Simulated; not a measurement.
# Ni4Yb2, BLYP: a self-consistent calculation at fixed positions

Program: an electronic-structure code (development build), plane waves with its own PAW datasets. The cell is a known structure type with other elements put in, at an estimated volume. It was generated, and needn't be a real material.

## Input

Lengths are in Å, energies in eV and positions fractional. Keys for the starting density, mixing and convergence are left out.

```yaml
crystal:
  lattice:
    - [0.0, 3.522697, 3.522697]
    - [3.522697, 0.0, 3.522697]
    - [3.522697, 3.522697, 0.0]
  atoms:
    - { symbol: Ni, position: [0.625, 0.625, 0.625] }
    - { symbol: Ni, position: [0.125, 0.625, 0.625] }
    - { symbol: Ni, position: [0.625, 0.625, 0.125] }
    - { symbol: Ni, position: [0.625, 0.125, 0.625] }
    - { symbol: Yb, position: [0.0, 0.0, 0.0] }
    - { symbol: Yb, position: [0.25, 0.25, 0.25] }
kpoints:
  mp_grid: { grid: [5, 5, 5], shift: [0.0, 0.0, 0.0] }
magnetization:
  spin_polarized: true
  magnetic_field: 36.21
scf:
  occupations: { method: fermi_dirac }
hamiltonian:
  pseudopotentials: { kind: paw }
  xc: blyp
basis:
  ecutwfc: 420
```

## Result

- Free energy: -51031.8831 eV per cell, -8505.3139 eV per atom (its zero depends on the PAW datasets)
- Energy extrapolated to zero smearing: -51031.6930 eV per cell
- Valence electrons: 120
- k-points at the start of the run: 10
- Spin: collinear
- Total spin moment of the cell: about 0.1 μB

Electrons near each atom are the smooth valence density's integral over a sphere (radii in Å: Ni 1.38, Yb 1.40). The spheres may overlap, only waves up to 11 Å⁻¹ are summed, and the values aren't ionic charges. The spin moments are the program's own, from other spheres that don't overlap.

| Atom | Electrons | Spin moment, μB |
|---|---|---|
| Ni 1 | 17.87 | 0.01 |
| Ni 2 | 17.87 | 0.01 |
| Ni 3 | 17.87 | 0.01 |
| Ni 4 | 17.87 | 0.01 |
| Yb 5 | 22.17 | 0.03 |
| Yb 6 | 22.17 | 0.03 |

Long-wave Fourier components of the smooth valence density, as its integral over the cell times exp(-iG·r), in electrons:

| h k l | d, Å | Re | Im |
|---|---|---|---|
| 0 0 1 | 4.068 | -2.63 | 2.63 |
| 0 1 0 | 4.068 | -2.63 | 2.63 |
| 1 0 0 | 4.068 | -2.63 | 2.63 |
| 1 1 1 | 4.068 | -2.63 | -2.63 |
| 0 1 -1 | 2.491 | 28.9 | 0.00 |
| 1 0 -1 | 2.491 | 28.9 | 0.00 |
| 1 1 2 | 2.491 | 28.9 | 0.00 |
| 1 2 1 | 2.491 | 28.9 | 0.00 |
| 1 -1 0 | 2.491 | 28.9 | 0.00 |
| 2 1 1 | 2.491 | 28.9 | 0.00 |
| 0 1 2 | 2.124 | 28.2 | 28.2 |
| 0 2 1 | 2.124 | 28.2 | 28.2 |
| 1 0 2 | 2.124 | 28.2 | 28.2 |
| 1 1 -1 | 2.124 | 28.2 | -28.2 |

This state isn't known to be the ground state.
